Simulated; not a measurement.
# Te6Ga6, r2SCAN with spin-orbit coupling: a self-consistent calculation at fixed positions

Program: an electronic-structure code (development build), plane waves with its own PAW datasets. The cell is strained, with displaced atoms. It was generated, and needn't be a real material.

## Input

Lengths are in Å, energies in eV and positions fractional. Keys for the starting density, mixing and convergence are left out.

```yaml
crystal:
  lattice:
    - [0.016843, 4.005376, 0.037688]
    - [8.626513, -1.966738, 0.007856]
    - [-2.618925, -0.104392, -9.853482]
  atoms:
    - { symbol: Te, position: [0.429421, 0.885426, 0.157837] }
    - { symbol: Te, position: [0.60825, 0.071418, 0.819258] }
    - { symbol: Te, position: [0.109626, 0.287155, 0.540139] }
    - { symbol: Te, position: [0.892082, 0.726793, 0.474881] }
    - { symbol: Ga, position: [0.75347, 0.505723, 0.218118] }
    - { symbol: Ga, position: [0.206953, 0.496584, 0.828866] }
    - { symbol: Ga, position: [0.380322, 0.854584, 0.399033] }
    - { symbol: Ga, position: [0.565139, 0.115101, 0.58383] }
    - { symbol: Te, position: [0.114896, 0.338307, 0.197862] }
    - { symbol: Te, position: [0.903454, 0.723037, 0.830879] }
    - { symbol: Ga, position: [0.844586, 0.701356, 0.074414] }
    - { symbol: Ga, position: [0.182854, 0.287566, 0.893229] }
kpoints:
  mp_grid: { grid: [5, 2, 2], shift: [0.5, 0.0, 0.5] }
magnetization:
  noncollinear: true
  spin_orbit: true
scf:
  occupations: { method: fermi_dirac }
hamiltonian:
  pseudopotentials: { kind: paw_fr }
  xc: r2scan
basis:
  ecutwfc: 500
```

## Result

- Free energy: -64628.4666 eV per cell, -5385.7056 eV per atom (its zero depends on the PAW datasets)
- Energy extrapolated to zero smearing: -64628.4419 eV per cell
- Valence electrons: 174
- k-points at the start of the run: 10
- Spin: spinor wavefunctions, with every site's spin moment under 0.01 μB

Electrons near each atom are the smooth valence density's integral over a sphere (radii in Å: Te 1.40, Ga 1.40). The spheres may overlap, only waves up to 11 Å⁻¹ are summed, and the values aren't ionic charges.

| Atom | Electrons |
|---|---|
| Te 1 | 14.29 |
| Te 2 | 14.19 |
| Te 3 | 14.16 |
| Te 4 | 14.27 |
| Ga 5 | 12.30 |
| Ga 6 | 12.15 |
| Ga 7 | 12.35 |
| Ga 8 | 12.20 |
| Te 9 | 14.30 |
| Te 10 | 14.19 |
| Ga 11 | 12.23 |
| Ga 12 | 12.17 |

Long-wave Fourier components of the smooth valence density, as the integral over the cell of the density times exp(-iG·r), in electrons:

| h k l | d, Å | Re | Im |
|---|---|---|---|
| 0 0 1 | 9.844 | 5.70 | 1.03 |
| 0 1 0 | 8.338 | -5.78 | 7.08 |
| 0 1 -1 | 7.378 | -32.3 | -3.18 |
| 0 1 1 | 5.677 | 3.55 | 12.9 |
| 0 0 2 | 4.922 | -5.17 | 6.52 |
| 0 1 -2 | 4.822 | 21.3 | 8.17 |
| 0 2 -1 | 4.257 | -23.1 | 2.42 |
| 0 2 0 | 4.169 | -27.6 | 9.12 |
| 1 0 0 | 3.897 | 12.4 | -2.24 |
| 1 -1 0 | 3.891 | -12.3 | 3.44 |
| 0 1 2 | 3.826 | 0.96 | 3.05 |
| 1 0 -1 | 3.725 | 2.88 | -2.53 |
| 0 2 -2 | 3.689 | -37.2 | -5.71 |
| 1 -1 1 | 3.672 | 1.30 | 5.58 |

This state isn't known to be the ground state.
